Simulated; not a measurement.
# GdP, PBE: a self-consistent calculation at fixed positions

Program: an electronic-structure code (development build), plane waves with its own PAW datasets. The cell is a known structure type with other elements put in, at an estimated volume. It was generated, and needn't be a real material.

## Input

Lengths are in Å, energies in eV and positions fractional. Keys for the starting density, mixing and convergence are left out.

```yaml
crystal:
  lattice:
    - [0.0, 2.890864, 2.890864]
    - [2.890864, 0.0, 2.890864]
    - [2.890864, 2.890864, 0.0]
  atoms:
    - { symbol: Gd, position: [0.0, 0.0, 0.0] }
    - { symbol: P, position: [0.5, 0.5, 0.5] }
kpoints:
  mp_grid: { grid: [5, 5, 5], shift: [0.0, 0.0, 0.0] }
magnetization:
  spin_polarized: false
scf:
  occupations: { method: fermi_dirac, width: 0.0437 }
  lower_state_search: "off"
hamiltonian:
  pseudopotentials: { kind: paw }
  xc: pbe
basis:
  ecutwfc: 420
```

## Result

- Free energy: -10083.3850 eV per cell, -5041.6925 eV per atom (its zero depends on the PAW datasets)
- Energy extrapolated to zero smearing: -10083.2767 eV per cell
- Valence electrons: 23
- k-points at the start of the run: 10
- Spin: not polarised

Electrons near each atom are the smooth valence density's integral over a sphere (radii in Å: Gd 1.40, P 1.39). The spheres may overlap, only waves up to 11 Å⁻¹ are summed, and the values aren't ionic charges.

| Atom | Electrons |
|---|---|
| Gd 1 | 15.80 |
| P 2 | 4.52 |

Long-wave Fourier components of the smooth valence density, as its integral over the cell times exp(-iG·r), in electrons:

| h k l | d, Å | Re | Im |
|---|---|---|---|
| 0 0 1 | 3.338 | 9.15 | 0.00 |
| 0 1 0 | 3.338 | 9.15 | 0.00 |
| 1 0 0 | 3.338 | 9.15 | 0.00 |
| 1 1 1 | 3.338 | 9.15 | 0.00 |
| 0 1 1 | 2.891 | 11.8 | 0.00 |
| 1 0 1 | 2.891 | 11.8 | 0.00 |
| 1 1 0 | 2.891 | 11.8 | 0.00 |
| 1 2 1 | 2.044 | 7.15 | 0.00 |
| 2 1 1 | 2.044 | 7.15 | 0.00 |
| 0 1 -1 | 2.044 | 7.15 | 0.00 |
| 1 0 -1 | 2.044 | 7.15 | 0.00 |
| 1 1 2 | 2.044 | 7.15 | 0.00 |
| 1 -1 0 | 2.044 | 7.15 | 0.00 |
| 0 1 2 | 1.743 | 5.24 | 0.00 |

A later search on this cell and these settings reached a state 15 meV per atom lower, so the state above isn't the ground state.
